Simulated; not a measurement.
# Si4Rh4, r2SCAN: a self-consistent calculation at fixed positions

Program: an electronic-structure code (development build), plane waves with its own PAW datasets. The cell is a known structure type with other elements put in, at an estimated volume. It was generated, and needn't be a real material.

## Input

Lengths are in Å, energies in eV and positions fractional. Keys for the starting density, mixing and convergence are left out.

```yaml
crystal:
  lattice:
    - [5.437936, 0.0, 0.0]
    - [0.0, 3.141636, 0.0]
    - [0.0, 0.0, 6.137491]
  atoms:
    - { symbol: Si, position: [0.19, 0.25, 0.57] }
    - { symbol: Si, position: [0.31, 0.75, 0.07] }
    - { symbol: Si, position: [0.69, 0.25, 0.93] }
    - { symbol: Si, position: [0.81, 0.75, 0.43] }
    - { symbol: Rh, position: [0.005, 0.25, 0.2] }
    - { symbol: Rh, position: [0.495, 0.75, 0.7] }
    - { symbol: Rh, position: [0.505, 0.25, 0.3] }
    - { symbol: Rh, position: [0.995, 0.75, 0.8] }
kpoints:
  mp_grid: { grid: [4, 6, 3], shift: [0.5, 0.5, 0.5] }
magnetization:
  spin_polarized: false
scf:
  occupations: { method: fermi_dirac }
  lower_state_search: "off"
hamiltonian:
  pseudopotentials: { kind: paw }
  xc: r2scan
basis:
  ecutwfc: 500
```

## Result

- Free energy: -28223.7705 eV per cell, -3527.9713 eV per atom (its zero depends on the PAW datasets)
- Energy extrapolated to zero smearing: -28223.7234 eV per cell
- Valence electrons: 84
- k-points at the start of the run: 12
- Spin: not polarised

Electrons near each atom are the smooth valence density's integral over a sphere (radii in Å: Si 1.40, Rh 1.40). The spheres may overlap, only waves up to 11 Å⁻¹ are summed, and the values aren't ionic charges.

| Atom | Electrons |
|---|---|
| Si 1 | 4.03 |
| Si 2 | 4.03 |
| Si 3 | 4.03 |
| Si 4 | 4.03 |
| Rh 5 | 16.84 |
| Rh 6 | 16.84 |
| Rh 7 | 16.84 |
| Rh 8 | 16.84 |

Long-wave Fourier components of the smooth valence density, as its integral over the cell times exp(-iG·r), in electrons:

| h k l | d, Å | Re | Im |
|---|---|---|---|
| 1 0 1 | 4.070 | 13.5 | 0.00 |
| 1 0 -1 | 4.070 | 13.5 | 0.00 |
| 0 0 2 | 3.069 | -32.6 | 0.00 |
| 0 1 1 | 2.797 | -36.9 | 0.00 |
| 0 1 -1 | 2.797 | 36.9 | 0.00 |
| 2 0 0 | 2.719 | 37.0 | 0.00 |
| 1 0 2 | 2.673 | -2.67 | 0.00 |
| 1 0 -2 | 2.673 | 2.67 | 0.00 |
| 1 1 1 | 2.487 | 1.37 | 0.00 |
| 1 1 -1 | 2.487 | 1.37 | 0.00 |
| 1 -1 1 | 2.487 | -1.37 | 0.00 |
| 1 -1 -1 | 2.487 | -1.37 | 0.00 |
| 2 0 1 | 2.486 | -1.52 | 0.00 |
| 2 0 -1 | 2.486 | 1.52 | 0.00 |

This state isn't known to be the ground state.
